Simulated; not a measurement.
# ReO6K2Ca, a composed functional: a self-consistent calculation at fixed positions

Program: an electronic-structure code (development build), plane waves with its own PAW datasets. The cell is a slab in vacuum. It was generated, and needn't be a real material.

## Input

Lengths are in Å, energies in eV and positions fractional. Keys for the starting density, mixing and convergence are left out.

```yaml
crystal:
  lattice:
    - [6.02274, 0.0, 0.0]
    - [2.855413, -5.17838, 0.0]
    - [0.0, 0.0, 20.88978022]
  atoms:
    - { symbol: Re, position: [0.015691, 0.034061, 0.40689753] }
    - { symbol: O, position: [0.387848, 0.856412, 0.45332399] }
    - { symbol: O, position: [0.917263, 0.344587, 0.46615582] }
    - { symbol: O, position: [0.067528, 0.464303, 0.59134987] }
    - { symbol: O, position: [0.520094, 0.069836, 0.59310247] }
    - { symbol: O, position: [0.567187, 0.549529, 0.59286491] }
    - { symbol: O, position: [0.862361, 0.843057, 0.47308284] }
    - { symbol: K, position: [0.365599, 0.388864, 0.46735734] }
    - { symbol: K, position: [0.044069, 0.064619, 0.58159608] }
    - { symbol: Ca, position: [0.713515, 0.717537, 0.53095973] }
kpoints:
  mp_grid: { grid: [4, 4, 1], shift: [0.0, 0.5, 0.0] }
magnetization:
  spin_polarized: false
scf:
  occupations: { method: gaussian, width: 0.0171 }
  lower_state_search: "off"
hamiltonian:
  pseudopotentials: { kind: paw }
  xc:
    exchange: { pbe: { weight: 1.0, kappa: 0.812, mu: 0.2632 } }
    correlation: { pbe: { weight: 1.0, beta: 0.0304 } }
efield:
  axis: 3
  dipole_correction: true
basis:
  ecutwfc: 420
```

## Result

- Free energy: -19332.4265 eV per cell, -1933.2427 eV per atom (its zero depends on the PAW datasets)
- Energy extrapolated to zero smearing: -19332.4236 eV per cell
- Valence electrons: 79
- k-points at the start of the run: 8
- Spin: not polarised

Electrons near each atom are the smooth valence density's integral over a sphere (radii in Å: Re 1.40, O 0.95, K 1.40, Ca 1.40). The spheres may overlap, only waves up to 11 Å⁻¹ are summed, and the values aren't ionic charges.

| Atom | Electrons |
|---|---|
| Re 1 | 13.10 |
| O 2 | 5.42 |
| O 3 | 5.46 |
| O 4 | 5.27 |
| O 5 | 5.26 |
| O 6 | 5.30 |
| O 7 | 5.54 |
| K 8 | 7.82 |
| K 9 | 7.85 |
| Ca 10 | 9.24 |

Long-wave Fourier components of the smooth valence density, as its integral over the cell times exp(-iG·r), in electrons:

| h k l | d, Å | Re | Im |
|---|---|---|---|
| 0 0 1 | 20.890 | -70.7 | 2.28 |
| 0 0 2 | 10.445 | 49.0 | -3.17 |
| 0 0 3 | 6.963 | -21.9 | 1.59 |
| 1 0 0 | 5.274 | 10.7 | 3.38 |
| 0 0 4 | 5.222 | -2.07 | 2.65 |
| 0 1 0 | 5.178 | 8.71 | 0.40 |
| 1 1 0 | 5.138 | 1.96 | -9.77 |
| 1 0 1 | 5.114 | -11.2 | -9.70 |
| 1 0 -1 | 5.114 | -6.60 | 2.39 |
| 0 1 1 | 5.026 | -7.07 | -7.62 |
| 0 1 -1 | 5.026 | -6.56 | 5.02 |
| 1 1 1 | 4.989 | -0.46 | 0.59 |
| 1 1 -1 | 4.989 | -0.52 | 16.1 |
| 1 0 2 | 4.708 | 8.47 | 13.8 |

This state isn't known to be the ground state.
